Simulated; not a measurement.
# Mg4Pd4Eu4, PBE: a self-consistent calculation at fixed positions

Program: an electronic-structure code (development build), plane waves with its own PAW datasets. The cell is strained, with displaced atoms. It was generated, and needn't be a real material.

## Input

Lengths are in Å, energies in eV and positions fractional. Keys for the starting density, mixing and convergence are left out.

```yaml
crystal:
  lattice:
    - [7.467772, -0.050568, -0.032001]
    - [-0.029533, 4.24584, -0.067599]
    - [-0.036774, -0.133007, 8.629793]
  atoms:
    - { symbol: Mg, position: [0.139656, 0.273048, 0.070823] }
    - { symbol: Mg, position: [0.383597, 0.756127, 0.560878] }
    - { symbol: Mg, position: [0.643718, 0.276887, 0.437822] }
    - { symbol: Mg, position: [0.864652, 0.755192, 0.929698] }
    - { symbol: Pd, position: [0.270805, 0.255726, 0.387524] }
    - { symbol: Pd, position: [0.227838, 0.708061, 0.869269] }
    - { symbol: Pd, position: [0.788222, 0.234033, 0.112694] }
    - { symbol: Pd, position: [0.737184, 0.739774, 0.620052] }
    - { symbol: Eu, position: [0.028894, 0.249688, 0.673832] }
    - { symbol: Eu, position: [0.460078, 0.768833, 0.187742] }
    - { symbol: Eu, position: [0.542764, 0.278403, 0.821548] }
    - { symbol: Eu, position: [0.985047, 0.765327, 0.344392] }
kpoints:
  mp_grid: { grid: [3, 4, 2], shift: [0.0, 0.5, 0.0] }
magnetization:
  spin_polarized: false
scf:
  occupations: { method: fermi_dirac }
  lower_state_search: "off"
hamiltonian:
  pseudopotentials: { kind: paw }
  xc: pbe
basis:
  ecutwfc: 420
```

## Result

- Free energy: -70633.1784 eV per cell, -5886.0982 eV per atom (its zero depends on the PAW datasets)
- Energy extrapolated to zero smearing: -70631.4096 eV per cell
- Valence electrons: 180
- k-points at the start of the run: 12
- Spin: not polarised

Electrons near each atom are the smooth valence density's integral over a sphere (radii in Å: Mg 1.40, Pd 1.40, Eu 1.40). The spheres may overlap, only waves up to 11 Å⁻¹ are summed, and the values aren't ionic charges.

| Atom | Electrons |
|---|---|
| Mg 1 | 9.05 |
| Mg 2 | 9.09 |
| Mg 3 | 9.08 |
| Mg 4 | 9.07 |
| Pd 5 | 17.34 |
| Pd 6 | 17.29 |
| Pd 7 | 17.28 |
| Pd 8 | 17.37 |
| Eu 9 | 14.77 |
| Eu 10 | 14.73 |
| Eu 11 | 14.74 |
| Eu 12 | 14.75 |

Long-wave Fourier components of the smooth valence density, as its integral over the cell times exp(-iG·r), in electrons:

| h k l | d, Å | Re | Im |
|---|---|---|---|
| 0 0 1 | 8.626 | -4.44 | 2.44 |
| 1 0 0 | 7.467 | 2.90 | -0.35 |
| 1 0 -1 | 5.671 | 6.83 | 0.74 |
| 1 0 1 | 5.621 | -0.49 | 1.47 |
| 0 0 2 | 4.313 | -1.94 | 2.38 |
| 0 1 0 | 4.244 | -5.28 | -0.22 |
| 0 1 -1 | 3.856 | 7.48 | 4.01 |
| 0 1 1 | 3.762 | -10.0 | -9.16 |
| 1 0 -2 | 3.749 | -26.2 | 3.90 |
| 2 0 0 | 3.733 | -13.3 | 1.84 |
| 1 0 2 | 3.721 | 31.6 | 2.47 |
| 1 -1 0 | 3.712 | 0.47 | 5.10 |
| 1 1 0 | 3.668 | 3.01 | 1.86 |
| 1 -1 1 | 3.439 | -19.8 | 8.35 |

This state isn't known to be the ground state.
